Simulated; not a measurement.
# Sn2Tb2V2, PBE0: a self-consistent calculation at fixed positions

Program: an electronic-structure code (development build), plane waves with its own PAW datasets. The cell is a known structure type with other elements put in, at an estimated volume. It was generated, and needn't be a real material.

## Input

Lengths are in Å, energies in eV and positions fractional. Keys for the starting density, mixing and convergence are left out.

```yaml
crystal:
  lattice:
    - [4.176395, 0.0, 0.0]
    - [0.0, 4.176395, 0.0]
    - [0.0, 0.0, 7.894919]
  atoms:
    - { symbol: Sn, position: [0.25, 0.25, 0.2427] }
    - { symbol: Sn, position: [0.75, 0.75, 0.7573] }
    - { symbol: Tb, position: [0.25, 0.25, 0.6526] }
    - { symbol: Tb, position: [0.75, 0.75, 0.3474] }
    - { symbol: V, position: [0.75, 0.25, 0.0] }
    - { symbol: V, position: [0.25, 0.75, 0.0] }
kpoints:
  mp_grid: { grid: [3, 3, 1], shift: [0, 0, 0] }
magnetization:
  spin_polarized: false
scf:
  occupations: { method: fermi_dirac, width: 0.1138 }
hamiltonian:
  pseudopotentials: { kind: paw }
  xc: pbe0
basis:
  ecutwfc: 420
```

## Result

The hybrid ran on the mesh above. Its free energy and density were then corrected to a 4×4×3 mesh, by adding the change that a PBE run showed between the two meshes.

- Free energy: -37752.6141 eV per cell, -6292.1023 eV per atom (its zero depends on the PAW datasets)
- Valence electrons: 92
- Spin: not polarised

Electrons near each atom are the smooth valence density's integral over a sphere (radii in Å: Sn 1.40, Tb 1.40, V 1.40). The spheres may overlap, only waves up to 11 Å⁻¹ are summed, and the values aren't ionic charges.

| Atom | Electrons |
|---|---|
| Sn 1 | 12.56 |
| Sn 2 | 12.56 |
| Tb 3 | 16.68 |
| Tb 4 | 16.68 |
| V 5 | 11.88 |
| V 6 | 11.88 |

Long-wave Fourier components of the smooth valence density, as its integral over the cell times exp(-iG·r), in electrons:

| h k l | d, Å | Re | Im |
|---|---|---|---|
| 0 0 1 | 7.895 | 5.42 | 0.00 |
| 0 0 2 | 3.947 | -9.76 | 0.00 |
| 0 1 1 | 3.692 | 2.45 | 0.00 |
| 0 1 -1 | 3.692 | -2.42 | 0.00 |
| 1 0 1 | 3.692 | 2.45 | 0.00 |
| 1 0 -1 | 3.692 | -2.42 | 0.00 |
| 1 1 0 | 2.953 | -22.7 | 0.00 |
| 1 -1 0 | 2.953 | 22.4 | 0.00 |
| 0 1 2 | 2.869 | -22.1 | 0.00 |
| 0 1 -2 | 2.869 | 22.1 | 0.00 |
| 1 0 2 | 2.869 | -22.1 | 0.00 |
| 1 0 -2 | 2.869 | 22.1 | 0.00 |
| 1 1 1 | 2.766 | 27.2 | 0.00 |
| 1 1 -1 | 2.766 | 27.2 | 0.00 |

A later search on this cell and these settings reached a lower state, so the state above isn't the ground state.
